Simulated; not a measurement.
# Al2O2Cl2, r2SCAN: a self-consistent calculation at fixed positions

Program: an electronic-structure code (development build), plane waves with its own PAW datasets. The cell is disordered. It was generated, and needn't be a real material. It carries a charge of +1 e.

## Input

Lengths are in Å, energies in eV and positions fractional. Keys for the starting density, mixing and convergence are left out.

```yaml
crystal:
  lattice:
    - [4.118678, -0.279312, 1.711098]
    - [0.510467, 5.904681, 0.171149]
    - [-0.240809, 0.900487, 4.510067]
  atoms:
    - { symbol: Al, position: [0.411848, 0.988105, 0.153314] }
    - { symbol: Al, position: [0.842428, 0.272107, 0.332189] }
    - { symbol: O, position: [0.289557, 0.313352, 0.73057] }
    - { symbol: O, position: [0.41222, 0.460513, 0.093938] }
    - { symbol: Cl, position: [0.684898, 0.683799, 0.560117] }
    - { symbol: Cl, position: [0.071329, 0.740311, 0.88653] }
kpoints:
  mp_grid: { grid: [4, 3, 4], shift: [0.5, 0.0, 0.5] }
magnetization:
  spin_polarized: false
scf:
  occupations: { method: methfessel_paxton, width: 0.04 }
  lower_state_search: "off"
hamiltonian:
  pseudopotentials: { kind: paw }
  xc: r2scan
total_charge: 1
basis:
  ecutwfc: 500
```

## Result

- Free energy: -4379.7706 eV per cell, -729.9618 eV per atom (its zero depends on the PAW datasets)
- Energy extrapolated to zero smearing: -4379.7703 eV per cell
- Valence electrons: 31
- k-points at the start of the run: 24
- Spin: not polarised

Electrons near each atom are the smooth valence density's integral over a sphere (radii in Å: Al 1.40, O 0.95, Cl 1.28). The spheres may overlap, only waves up to 11 Å⁻¹ are summed, and the values aren't ionic charges.

| Atom | Electrons |
|---|---|
| Al 1 | 1.23 |
| Al 2 | 1.23 |
| O 3 | 5.22 |
| O 4 | 5.22 |
| Cl 5 | 5.97 |
| Cl 6 | 6.00 |

Long-wave Fourier components of the smooth valence density, as the integral over the cell of the density times exp(-iG·r), in electrons:

| h k l | d, Å | Re | Im |
|---|---|---|---|
| 0 1 0 | 5.780 | -8.80 | 3.03 |
| 0 0 1 | 4.264 | 2.89 | 5.53 |
| 1 0 0 | 4.238 | -3.44 | -5.11 |
| 0 1 1 | 3.863 | -3.00 | -1.14 |
| 1 0 1 | 3.635 | 4.14 | -3.84 |
| 1 -1 0 | 3.491 | 10.4 | -1.63 |
| 1 1 0 | 3.349 | -1.74 | 6.36 |
| 1 1 1 | 3.310 | 3.70 | 2.25 |
| 0 1 -1 | 3.118 | -1.47 | -0.39 |
| 0 2 0 | 2.890 | -4.73 | 2.30 |
| 1 -1 1 | 2.887 | 0.68 | 0.98 |
| 0 2 1 | 2.683 | 2.08 | -4.33 |
| 1 0 -1 | 2.620 | -2.31 | -6.77 |
| 1 -1 -1 | 2.547 | -2.42 | -2.88 |

This state isn't known to be the ground state.
